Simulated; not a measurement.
# O10Ta4, a composed functional: a self-consistent calculation at fixed positions

Program: an electronic-structure code (development build), plane waves with its own PAW datasets. The cell matches entry 1531068 of the Crystallography Open Database, at 1.031 times its volume per atom.

## Input

Lengths are in Å, energies in eV and positions fractional. Keys for the starting density, mixing and convergence are left out.

```yaml
crystal:
  lattice:
    - [6.28081613, 0.0, 0.0]
    - [0.0, 3.71474359, 0.0]
    - [0.0, 0.0, 7.87400369]
  atoms:
    - { symbol: O, position: [0.319, 0.998, 0.0] }
    - { symbol: O, position: [0.681, 0.002, 0.0] }
    - { symbol: O, position: [0.319, 0.002, 0.5] }
    - { symbol: O, position: [0.681, 0.998, 0.5] }
    - { symbol: O, position: [0.5, 0.5, 0.25] }
    - { symbol: O, position: [0.5, 0.5, 0.75] }
    - { symbol: Ta, position: [0.5, 0.5, 0.0] }
    - { symbol: Ta, position: [0.5, 0.5, 0.5] }
    - { symbol: O, position: [0.0, 0.5, 0.0] }
    - { symbol: O, position: [0.0, 0.5, 0.5] }
    - { symbol: Ta, position: [0.0, 0.0, 0.0] }
    - { symbol: Ta, position: [0.0, 0.0, 0.5] }
    - { symbol: O, position: [0.0, 0.0, 0.25] }
    - { symbol: O, position: [0.0, 0.0, 0.75] }
kpoints:
  mp_grid: { grid: [3, 5, 3], shift: [0.0, 0.0, 0.5] }
magnetization:
  spin_polarized: false
scf:
  occupations: { method: fermi_dirac }
  lower_state_search: "off"
hamiltonian:
  pseudopotentials: { kind: paw }
  xc: { exchange: r2scan, correlation: pbesol }
total_charge: 2
basis:
  ecutwfc: 500
```

## Result

- Free energy: -45552.7299 eV per cell, -3253.7664 eV per atom (its zero depends on the PAW datasets)
- Energy extrapolated to zero smearing: -45552.6090 eV per cell
- Valence electrons: 110
- k-points at the start of the run: 12
- Spin: not polarised

Electrons near each atom are the smooth valence density's integral over a sphere (radii in Å: O 0.95, Ta 1.40). The spheres may overlap, only waves up to 11 Å⁻¹ are summed, and the values aren't ionic charges.

| Atom | Electrons |
|---|---|
| O 1 | 5.73 |
| O 2 | 5.73 |
| O 3 | 5.73 |
| O 4 | 5.73 |
| O 5 | 5.72 |
| O 6 | 5.72 |
| Ta 7 | 10.91 |
| Ta 8 | 10.91 |
| O 9 | 5.89 |
| O 10 | 5.89 |
| Ta 11 | 12.10 |
| Ta 12 | 12.10 |
| O 13 | 5.68 |
| O 14 | 5.68 |

Long-wave Fourier components of the smooth valence density, as its integral over the cell times exp(-iG·r), in electrons:

| h k l | d, Å | Re | Im |
|---|---|---|---|
| 1 0 0 | 6.281 | 1.98 | 0.00 |
| 0 0 2 | 3.937 | 42.1 | 0.00 |
| 0 1 0 | 3.715 | 10.4 | 0.00 |
| 1 0 2 | 3.336 | 1.94 | 0.00 |
| 1 0 -2 | 3.336 | 1.94 | 0.00 |
| 1 1 0 | 3.197 | 28.3 | 0.00 |
| 1 -1 0 | 3.197 | 28.3 | 0.00 |
| 2 0 0 | 3.140 | 42.6 | 0.00 |
| 1 1 1 | 2.962 | 0.21 | 0.00 |
| 1 1 -1 | 2.962 | 0.21 | 0.00 |
| 1 -1 1 | 2.962 | -0.21 | 0.00 |
| 1 -1 -1 | 2.962 | -0.21 | 0.00 |
| 0 1 2 | 2.702 | 8.68 | 0.00 |
| 0 1 -2 | 2.702 | 8.68 | 0.00 |

This state isn't known to be the ground state.
